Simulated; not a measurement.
# Mo2Cr2B2, ωPBEh: a self-consistent calculation at fixed positions

Program: an electronic-structure code (development build), plane waves with its own PAW datasets. The cell is a known structure type with other elements put in, then strained and with its atoms displaced. It was generated, and needn't be a real material.

## Input

Lengths are in Å, energies in eV and positions fractional. Keys for the starting density, mixing and convergence are left out.

```yaml
crystal:
  lattice:
    - [3.116559, 0.001653, 0.010899]
    - [1.554683, -6.752443, 0.015014]
    - [-0.010541, 0.004251, -3.024356]
  atoms:
    - { symbol: Mo, position: [0.412322, 0.160197, 0.767349] }
    - { symbol: Mo, position: [0.649565, 0.808213, 0.235251] }
    - { symbol: Cr, position: [0.214784, 0.596511, 0.705519] }
    - { symbol: Cr, position: [0.83159, 0.38655, 0.270791] }
    - { symbol: B, position: [0.96898, 0.063607, 0.28264] }
    - { symbol: B, position: [0.054146, 0.940251, 0.687226] }
kpoints:
  mp_grid: { grid: [4, 2, 4], shift: [0, 0, 0] }
magnetization:
  spin_polarized: false
scf:
  occupations: { method: fermi_dirac }
hamiltonian:
  pseudopotentials: { kind: paw }
  xc: wpbeh
basis:
  ecutwfc: 420
```

## Result

The hybrid ran on the mesh above. Its free energy and density were then corrected to a 6×3×6 mesh, by adding the change that a PBE run showed between the two meshes.

- Free energy: -16978.2816 eV per cell, -2829.7136 eV per atom (its zero depends on the PAW datasets)
- Valence electrons: 62
- k-points at the start of the run: 20
- Spin: not polarised

Electrons near each atom are the smooth valence density's integral over a sphere (radii in Å: Mo 1.40, Cr 1.40, B 1.15). The spheres may overlap, only waves up to 11 Å⁻¹ are summed, and the values aren't ionic charges.

| Atom | Electrons |
|---|---|
| Mo 1 | 13.29 |
| Mo 2 | 13.14 |
| Cr 3 | 13.85 |
| Cr 4 | 13.81 |
| B 5 | 3.81 |
| B 6 | 3.82 |

Long-wave Fourier components of the smooth valence density, as its integral over the cell times exp(-iG·r), in electrons:

| h k l | d, Å | Re | Im |
|---|---|---|---|
| 0 1 0 | 6.753 | -4.50 | -0.04 |
| 0 2 0 | 3.377 | -2.72 | -1.58 |
| 1 0 0 | 3.037 | -1.69 | 1.02 |
| 1 1 0 | 3.036 | -6.26 | 0.66 |
| 0 0 1 | 3.024 | -3.22 | -0.38 |
| 0 1 -1 | 2.763 | 1.85 | -1.60 |
| 0 1 1 | 2.757 | 3.72 | 0.07 |
| 1 -1 0 | 2.564 | -8.81 | 1.67 |
| 1 2 0 | 2.561 | -13.0 | 0.34 |
| 0 2 -1 | 2.256 | -22.9 | -2.44 |
| 0 3 0 | 2.251 | -3.39 | -2.13 |
| 0 2 1 | 2.250 | 19.2 | 3.77 |
| 1 1 -1 | 2.151 | 14.3 | -2.20 |
| 1 0 -1 | 2.150 | -21.5 | 4.53 |

This state isn't known to be the ground state.
